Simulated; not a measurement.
# BaThO3, r2SCAN: a self-consistent calculation at fixed positions

Program: an electronic-structure code (development build), plane waves with its own PAW datasets. The cell is strained, with displaced atoms. It was generated, and needn't be a real material.

## Input

Lengths are in Å, energies in eV and positions fractional. Keys for the starting density, mixing and convergence are left out.

```yaml
crystal:
  lattice:
    - [4.479804, 0.002761, -0.011618]
    - [0.002761, 4.469486, -0.008616]
    - [-0.011618, -0.008616, 4.493437]
  atoms:
    - { symbol: Ba, position: [0.989008, 0.976589, 0.993198] }
    - { symbol: Th, position: [0.483438, 0.494345, 0.505028] }
    - { symbol: O, position: [0.500917, 0.511749, 0.006279] }
    - { symbol: O, position: [0.027619, 0.491236, 0.53155] }
    - { symbol: O, position: [0.48173, 0.001546, 0.484982] }
kpoints:
  mp_grid: { grid: [4, 4, 4], shift: [0.0, 0.5, 0.0] }
magnetization:
  spin_polarized: false
scf:
  occupations: { method: fermi_dirac }
  lower_state_search: "off"
hamiltonian:
  pseudopotentials: { kind: paw }
  xc: r2scan
basis:
  ecutwfc: 500
```

## Result

- Free energy: -20924.1274 eV per cell, -4184.8255 eV per atom (its zero depends on the PAW datasets)
- Energy extrapolated to zero smearing: -20924.1274 eV per cell
- Valence electrons: 40
- k-points at the start of the run: 32
- Spin: not polarised

Electrons near each atom are the smooth valence density's integral over a sphere (radii in Å: Ba 1.40, Th 1.40, O 0.95). The spheres may overlap, only waves up to 11 Å⁻¹ are summed, and the values aren't ionic charges.

| Atom | Electrons |
|---|---|
| Ba 1 | 7.29 |
| Th 2 | 9.04 |
| O 3 | 5.75 |
| O 4 | 5.80 |
| O 5 | 5.76 |

Long-wave Fourier components of the smooth valence density, as its integral over the cell times exp(-iG·r), in electrons:

| h k l | d, Å | Re | Im |
|---|---|---|---|
| 0 0 1 | 4.493 | -6.55 | 0.82 |
| 1 0 0 | 4.480 | -6.73 | -1.87 |
| 0 1 0 | 4.470 | -6.71 | 0.66 |
| 1 0 -1 | 3.181 | 3.37 | 0.51 |
| 0 1 -1 | 3.175 | 3.23 | 2.57 |
| 1 1 0 | 3.166 | 3.28 | 1.09 |
| 1 0 1 | 3.164 | 3.55 | 3.69 |
| 0 1 1 | 3.163 | 3.28 | 0.17 |
| 1 -1 0 | 3.162 | 3.48 | 0.81 |
| 1 1 -1 | 2.596 | 12.0 | 0.15 |
| 1 -1 -1 | 2.587 | 11.9 | -0.14 |
| 1 -1 1 | 2.585 | 11.5 | -0.88 |
| 1 1 1 | 2.580 | 11.6 | -0.63 |
| 0 0 2 | 2.247 | 13.8 | -0.97 |

This state isn't known to be the ground state.
